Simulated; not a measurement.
# Pb2Ir4S8, r2SCAN: a self-consistent calculation at fixed positions

Program: an electronic-structure code (development build), plane waves with its own PAW datasets. The cell is a known structure type with other elements put in, then strained and with its atoms displaced. It was generated, and needn't be a real material.

## Input

Lengths are in Å, energies in eV and positions fractional. Keys for the starting density, mixing and convergence are left out.

```yaml
crystal:
  lattice:
    - [0.184357, 7.072281, 0.136005]
    - [7.093296, 0.184357, -0.037811]
    - [3.666438, 3.529001, -4.878578]
  atoms:
    - { symbol: Pb, position: [0.993722, 0.990564, 0.027759] }
    - { symbol: Pb, position: [0.773475, 0.274181, 0.469988] }
    - { symbol: Ir, position: [0.918127, 0.67811, 0.780233] }
    - { symbol: Ir, position: [0.358195, 0.7088, 0.20655] }
    - { symbol: Ir, position: [0.396726, 0.60013, 0.720381] }
    - { symbol: Ir, position: [0.402152, 0.104989, 0.258055] }
    - { symbol: S, position: [0.656643, 0.394488, 0.163355] }
    - { symbol: S, position: [0.157872, 0.443126, 0.676006] }
    - { symbol: S, position: [0.136852, 0.4012, 0.202347] }
    - { symbol: S, position: [0.173798, 0.927417, 0.634478] }
    - { symbol: S, position: [0.097018, 0.837469, 0.274549] }
    - { symbol: S, position: [0.563493, 0.362834, 0.796442] }
    - { symbol: S, position: [0.556024, 0.832906, 0.309718] }
    - { symbol: S, position: [0.571653, 0.843982, 0.802869] }
kpoints:
  mp_grid: { grid: [3, 3, 4], shift: [0.0, 0.5, 0.5] }
magnetization:
  spin_polarized: false
scf:
  occupations: { method: cold, width: 0.2925 }
  lower_state_search: "off"
hamiltonian:
  pseudopotentials: { kind: paw }
  xc: r2scan
basis:
  ecutwfc: 500
```

## Result

- Free energy: -78870.8560 eV per cell, -5633.6326 eV per atom (its zero depends on the PAW datasets)
- Energy extrapolated to zero smearing: -78870.8638 eV per cell
- Valence electrons: 144
- k-points at the start of the run: 18
- Spin: not polarised

Electrons near each atom are the smooth valence density's integral over a sphere (radii in Å: Pb 1.40, Ir 1.40, S 1.32). The spheres may overlap, only waves up to 11 Å⁻¹ are summed, and the values aren't ionic charges.

| Atom | Electrons |
|---|---|
| Pb 1 | 12.63 |
| Pb 2 | 12.51 |
| Ir 3 | 16.66 |
| Ir 4 | 16.94 |
| Ir 5 | 16.87 |
| Ir 6 | 16.96 |
| S 7 | 5.90 |
| S 8 | 5.66 |
| S 9 | 5.74 |
| S 10 | 6.90 |
| S 11 | 6.63 |
| S 12 | 6.13 |
| S 13 | 6.39 |
| S 14 | 5.83 |

Long-wave Fourier components of the smooth valence density, as its integral over the cell times exp(-iG·r), in electrons:

| h k l | d, Å | Re | Im |
|---|---|---|---|
| 1 0 0 | 5.850 | -10.7 | -14.6 |
| 0 1 1 | 5.786 | -9.13 | -14.3 |
| 0 1 0 | 5.718 | -4.06 | 19.3 |
| 1 0 1 | 5.633 | -6.12 | 10.9 |
| 1 1 1 | 5.138 | -14.1 | 4.37 |
| 0 0 1 | 4.925 | 2.25 | -4.63 |
| 1 -1 0 | 4.875 | -9.11 | -3.06 |
| 1 1 0 | 3.591 | 18.6 | -0.41 |
| 0 2 1 | 3.543 | 15.4 | 4.81 |
| 2 0 1 | 3.530 | 17.8 | 7.83 |
| 1 -1 -1 | 3.529 | 17.1 | -16.9 |
| 1 1 2 | 3.520 | 14.0 | -21.6 |
| 1 -1 1 | 3.404 | 12.8 | 13.0 |
| 2 1 1 | 3.096 | 11.5 | -26.6 |

This state isn't known to be the ground state.
